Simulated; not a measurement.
# P2ZrH2O6, PBE: a self-consistent calculation at fixed positions

Program: an electronic-structure code (development build), plane waves with its own PAW datasets. The cell is strained, with displaced atoms. It was generated, and needn't be a real material.

## Input

Lengths are in Å, energies in eV and positions fractional. Keys for the starting density, mixing and convergence are left out.

```yaml
crystal:
  lattice:
    - [5.626076, -0.021155, -0.034418]
    - [-2.831359, 4.761256, 0.090503]
    - [-0.035441, 0.087147, 5.805425]
  atoms:
    - { symbol: P, position: [0.34129, 0.657046, 0.299379] }
    - { symbol: P, position: [0.658011, 0.321087, 0.698268] }
    - { symbol: Zr, position: [0.010264, 0.000418, 0.996248] }
    - { symbol: H, position: [0.323816, 0.663626, 0.556525] }
    - { symbol: H, position: [0.656574, 0.331616, 0.45782] }
    - { symbol: O, position: [0.17265, 0.812956, 0.210332] }
    - { symbol: O, position: [0.168863, 0.34197, 0.212791] }
    - { symbol: O, position: [0.639681, 0.819238, 0.224222] }
    - { symbol: O, position: [0.825692, 0.18668, 0.785717] }
    - { symbol: O, position: [0.817091, 0.639685, 0.790831] }
    - { symbol: O, position: [0.360534, 0.170976, 0.794285] }
kpoints:
  mp_grid: { grid: [4, 4, 3], shift: [0.0, 0.5, 0.5] }
magnetization:
  spin_polarized: false
scf:
  occupations: { method: fermi_dirac }
  lower_state_search: "off"
hamiltonian:
  pseudopotentials: { kind: paw }
  xc: pbe
basis:
  ecutwfc: 420
```

## Result

- Free energy: -9139.4765 eV per cell, -830.8615 eV per atom (its zero depends on the PAW datasets)
- Energy extrapolated to zero smearing: -9139.4765 eV per cell
- Valence electrons: 60
- k-points at the start of the run: 24
- Spin: not polarised

Electrons near each atom are the smooth valence density's integral over a sphere (radii in Å: P 1.39, Zr 1.40, H 0.66, O 0.95). The spheres may overlap, only waves up to 11 Å⁻¹ are summed, and the values aren't ionic charges.

| Atom | Electrons |
|---|---|
| P 1 | 7.91 |
| P 2 | 8.17 |
| Zr 3 | 10.09 |
| H 4 | 0.69 |
| H 5 | 0.76 |
| O 6 | 5.80 |
| O 7 | 5.85 |
| O 8 | 5.91 |
| O 9 | 5.88 |
| O 10 | 5.82 |
| O 11 | 5.92 |

Long-wave Fourier components of the smooth valence density, as its integral over the cell times exp(-iG·r), in electrons:

| h k l | d, Å | Re | Im |
|---|---|---|---|
| 0 0 1 | 5.803 | 13.2 | 0.13 |
| 1 -1 0 | 4.856 | 7.19 | -0.64 |
| 1 0 0 | 4.825 | 7.35 | -0.34 |
| 0 1 0 | 4.749 | 7.28 | -0.40 |
| 1 -1 -1 | 3.773 | -4.77 | -0.58 |
| 0 1 1 | 3.731 | 22.1 | -0.12 |
| 1 0 1 | 3.719 | -3.78 | -1.04 |
| 1 0 -1 | 3.701 | 22.3 | -0.67 |
| 1 -1 1 | 3.678 | 22.1 | -1.81 |
| 0 1 -1 | 3.622 | -4.29 | -0.43 |
| 0 0 2 | 2.901 | -19.0 | 1.05 |
| 2 -1 0 | 2.813 | 0.98 | -0.32 |
| 1 -2 0 | 2.768 | 0.92 | -0.61 |
| 1 1 0 | 2.750 | 0.74 | -1.16 |

This state isn't known to be the ground state.
